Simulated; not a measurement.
# F6GeCu, PBE: a self-consistent calculation at fixed positions

Program: an electronic-structure code (development build), plane waves with its own PAW datasets. The cell is a known structure type with other elements put in, then strained and with its atoms displaced. It was generated, and needn't be a real material.

## Input

Lengths are in Å, energies in eV and positions fractional. Keys for the starting density, mixing and convergence are left out.

```yaml
crystal:
  lattice:
    - [2.952952, 1.444295, 4.210679]
    - [-2.200016, 4.53423, -0.068175]
    - [-2.354784, 1.463647, 4.136395]
  atoms:
    - { symbol: F, position: [0.752922, 0.255168, 0.119474] }
    - { symbol: F, position: [0.252522, 0.75346, 0.883531] }
    - { symbol: F, position: [0.732816, 0.608773, 0.531171] }
    - { symbol: F, position: [0.258322, 0.397257, 0.469995] }
    - { symbol: Ge, position: [0.505504, 0.492438, 0.002708] }
    - { symbol: Cu, position: [0.996607, 0.994206, 0.004047] }
    - { symbol: F, position: [0.259745, 0.137193, 0.101471] }
    - { symbol: F, position: [0.756455, 0.874367, 0.879088] }
kpoints:
  mp_grid: { grid: [4, 4, 5], shift: [0.5, 0.0, 0.0] }
magnetization:
  spin_polarized: false
scf:
  occupations: { method: fermi_dirac }
  lower_state_search: "off"
hamiltonian:
  pseudopotentials: { kind: paw }
  xc: pbe
basis:
  ecutwfc: 420
```

## Result

- Free energy: -15769.3574 eV per cell, -1971.1697 eV per atom (its zero depends on the PAW datasets)
- Energy extrapolated to zero smearing: -15769.2760 eV per cell
- Valence electrons: 75
- k-points at the start of the run: 40
- Spin: not polarised

Electrons near each atom are the smooth valence density's integral over a sphere (radii in Å: F 0.96, Ge 1.40, Cu 1.40). The spheres may overlap, only waves up to 11 Å⁻¹ are summed, and the values aren't ionic charges.

| Atom | Electrons |
|---|---|
| F 1 | 6.71 |
| F 2 | 6.70 |
| F 3 | 6.71 |
| F 4 | 6.70 |
| Ge 5 | 13.83 |
| Cu 6 | 19.05 |
| F 7 | 6.72 |
| F 8 | 6.71 |

Long-wave Fourier components of the smooth valence density, as its integral over the cell times exp(-iG·r), in electrons:

| h k l | d, Å | Re | Im |
|---|---|---|---|
| 1 0 0 | 4.506 | 4.10 | 0.68 |
| 0 1 0 | 4.286 | 3.79 | -0.03 |
| 1 0 1 | 4.181 | 4.15 | 0.15 |
| 0 1 1 | 4.067 | 5.50 | 0.01 |
| 0 0 1 | 3.731 | 32.0 | -0.04 |
| 1 -1 0 | 3.682 | 30.5 | -0.94 |
| 1 1 1 | 3.634 | 30.7 | 0.36 |
| 1 1 0 | 2.736 | 19.7 | 1.08 |
| 2 0 1 | 2.663 | 17.4 | 0.64 |
| 1 -1 -1 | 2.638 | 16.7 | -1.75 |
| 1 -1 1 | 2.603 | 10.6 | -1.58 |
| 0 2 1 | 2.516 | 7.30 | 1.85 |
| 1 1 2 | 2.488 | 6.78 | -0.41 |
| 1 0 -1 | 2.325 | 6.60 | 0.21 |

This state isn't known to be the ground state.
